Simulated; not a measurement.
# Te4InYb, r2SCAN: a self-consistent calculation at fixed positions

Program: an electronic-structure code (development build), plane waves with its own PAW datasets. The cell is a known structure type with other elements put in, then strained and with its atoms displaced. It was generated, and needn't be a real material.

## Input

Lengths are in Å, energies in eV and positions fractional. Keys for the starting density, mixing and convergence are left out.

```yaml
crystal:
  lattice:
    - [-0.065782, 4.426946, 4.456156]
    - [4.343821, 0.076864, 4.31351]
    - [4.46038, 4.40086, -0.039695]
  atoms:
    - { symbol: Te, position: [0.629431, 0.620855, 0.617954] }
    - { symbol: Te, position: [0.04006, 0.647407, 0.676336] }
    - { symbol: Te, position: [0.674663, 0.613693, 0.11545] }
    - { symbol: Te, position: [0.626829, 0.101185, 0.641788] }
    - { symbol: In, position: [0.999453, 0.009923, 0.00843] }
    - { symbol: Yb, position: [0.235168, 0.28732, 0.24394] }
kpoints:
  mp_grid: { grid: [4, 4, 4], shift: [0.0, 0.0, 0.0] }
magnetization:
  spin_polarized: false
scf:
  occupations: { method: gaussian, width: 0.0221 }
  lower_state_search: standard
hamiltonian:
  pseudopotentials: { kind: paw }
  xc: r2scan
basis:
  ecutwfc: 500
```

## Result

- Free energy: -47394.8457 eV per cell, -7899.1410 eV per atom (its zero depends on the PAW datasets)
- Energy extrapolated to zero smearing: -47394.8450 eV per cell
- Valence electrons: 101
- k-points at the start of the run: 36
- Spin: not polarised

Electrons near each atom are the smooth valence density's integral over a sphere (radii in Å: Te 1.40, In 1.40, Yb 1.40). The spheres may overlap, only waves up to 11 Å⁻¹ are summed, and the values aren't ionic charges.

| Atom | Electrons |
|---|---|
| Te 1 | 14.15 |
| Te 2 | 14.28 |
| Te 3 | 14.23 |
| Te 4 | 14.19 |
| In 5 | 11.31 |
| Yb 6 | 21.92 |

Long-wave Fourier components of the smooth valence density, as its integral over the cell times exp(-iG·r), in electrons:

| h k l | d, Å | Re | Im |
|---|---|---|---|
| 1 0 0 | 5.175 | 1.00 | 6.79 |
| 0 0 1 | 5.134 | -2.60 | 0.87 |
| 1 1 1 | 5.075 | -6.76 | 2.14 |
| 0 1 0 | 4.957 | -10.9 | -0.48 |
| 0 1 1 | 4.432 | -16.1 | 3.92 |
| 1 1 0 | 4.401 | -18.8 | 1.44 |
| 1 0 1 | 4.374 | -10.2 | -3.69 |
| 1 0 -1 | 3.190 | 28.8 | -2.23 |
| 2 1 1 | 3.140 | 25.1 | -11.1 |
| 1 1 2 | 3.132 | 24.1 | -5.17 |
| 1 -1 0 | 3.094 | 24.9 | -2.71 |
| 0 1 -1 | 3.066 | 23.7 | -5.57 |
| 1 2 1 | 3.060 | 23.2 | -11.0 |
| 0 1 2 | 2.702 | 21.4 | 22.3 |

This state isn't known to be the ground state.
